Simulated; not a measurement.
# Ba3Ti2Cl8, PBE +U: a self-consistent calculation at fixed positions

Program: an electronic-structure code (development build), plane waves with its own PAW datasets. The cell is a known structure type with other elements put in, at an estimated volume. It was generated, and needn't be a real material.

## Input

Lengths are in Å, energies in eV and positions fractional. Keys for the starting density, mixing and convergence are left out.

```yaml
crystal:
  lattice:
    - [2.57585905, -2.7487743, -5.90765153]
    - [0.0, 3.76706307, -5.90765153]
    - [6.95323723, 2.7487743, 5.90765153]
  atoms:
    - { symbol: Ba, position: [0.0, 0.0, 0.0] }
    - { symbol: Ba, position: [0.20525, 0.20525, 0.61575] }
    - { symbol: Ba, position: [0.79475, 0.79475, 0.38425] }
    - { symbol: Ti, position: [0.40758, 0.40758, 0.22274], spin: 1.0 }
    - { symbol: Ti, position: [0.59242, 0.59242, 0.77726], spin: 1.0 }
    - { symbol: Cl, position: [0.3278, 0.3278, 0.9834] }
    - { symbol: Cl, position: [0.6722, 0.6722, 0.0166] }
    - { symbol: Cl, position: [0.2735, 0.2735, 0.3036] }
    - { symbol: Cl, position: [0.7566, 0.2735, 0.3036] }
    - { symbol: Cl, position: [0.2735, 0.7566, 0.3036] }
    - { symbol: Cl, position: [0.7265, 0.7265, 0.6964] }
    - { symbol: Cl, position: [0.7265, 0.2434, 0.6964] }
    - { symbol: Cl, position: [0.2434, 0.7265, 0.6964] }
kpoints:
  mp_grid: { grid: [3, 3, 2], shift: [0.0, 0.0, 0.0] }
magnetization:
  spin_polarized: true
scf:
  occupations: { method: fermi_dirac }
  lower_state_search: "off"
hamiltonian:
  pseudopotentials: { kind: paw }
  xc: pbe
  hubbard:
    projectors: all-electron-ortho-atomic
    sites: [{ species: Ti, l: d, u_eff: 5.58 }]
basis:
  ecutwfc: 420
```

## Result

- Free energy: -31492.5562 eV per cell, -2422.5043 eV per atom (its zero depends on the PAW datasets)
- Energy extrapolated to zero smearing: -31492.4550 eV per cell
- Valence electrons: 110
- k-points at the start of the run: 8
- Spin: collinear
- Total spin moment of the cell: about 5.5 μB

Electrons near each atom are the smooth valence density's integral over a sphere (radii in Å: Ba 1.40, Ti 1.40, Cl 1.28). The spheres may overlap, only waves up to 11 Å⁻¹ are summed, and the values aren't ionic charges. The spin moments are the program's own, from other spheres that don't overlap.

| Atom | Electrons | Spin moment, μB |
|---|---|---|
| Ba 1 | 7.30 | 0.08 |
| Ba 2 | 7.35 | 0.17 |
| Ba 3 | 7.35 | 0.17 |
| Ti 4 | 12.27 | 1.24 |
| Ti 5 | 12.27 | 1.24 |
| Cl 6 | 6.42 | 0.02 |
| Cl 7 | 6.42 | 0.02 |
| Cl 8 | 6.43 | 0.01 |
| Cl 9 | 6.43 | 0.01 |
| Cl 10 | 6.43 | 0.01 |
| Cl 11 | 6.43 | 0.01 |
| Cl 12 | 6.43 | 0.01 |
| Cl 13 | 6.43 | 0.01 |

Long-wave Fourier components of the smooth valence density, as its integral over the cell times exp(-iG·r), in electrons:

| h k l | d, Å | Re | Im |
|---|---|---|---|
| 0 0 1 | 8.628 | -0.41 | 0.00 |
| 0 1 0 | 5.908 | -14.7 | 0.00 |
| 1 0 0 | 5.908 | -14.7 | 0.00 |
| 1 1 -1 | 5.908 | -14.7 | 0.00 |
| 0 1 -1 | 5.494 | 8.30 | 0.00 |
| 1 0 -1 | 5.494 | 8.30 | 0.00 |
| 1 1 0 | 5.494 | 8.32 | 0.00 |
| 0 1 1 | 4.426 | -14.7 | 0.00 |
| 1 1 -2 | 4.426 | -14.7 | 0.00 |
| 1 0 1 | 4.426 | -14.7 | 0.00 |
| 0 0 2 | 4.314 | -24.2 | 0.00 |
| 0 1 -2 | 3.938 | 22.1 | 0.00 |
| 1 0 -2 | 3.938 | 22.1 | 0.00 |
| 1 1 1 | 3.938 | 22.1 | 0.00 |

This state isn't known to be the ground state.
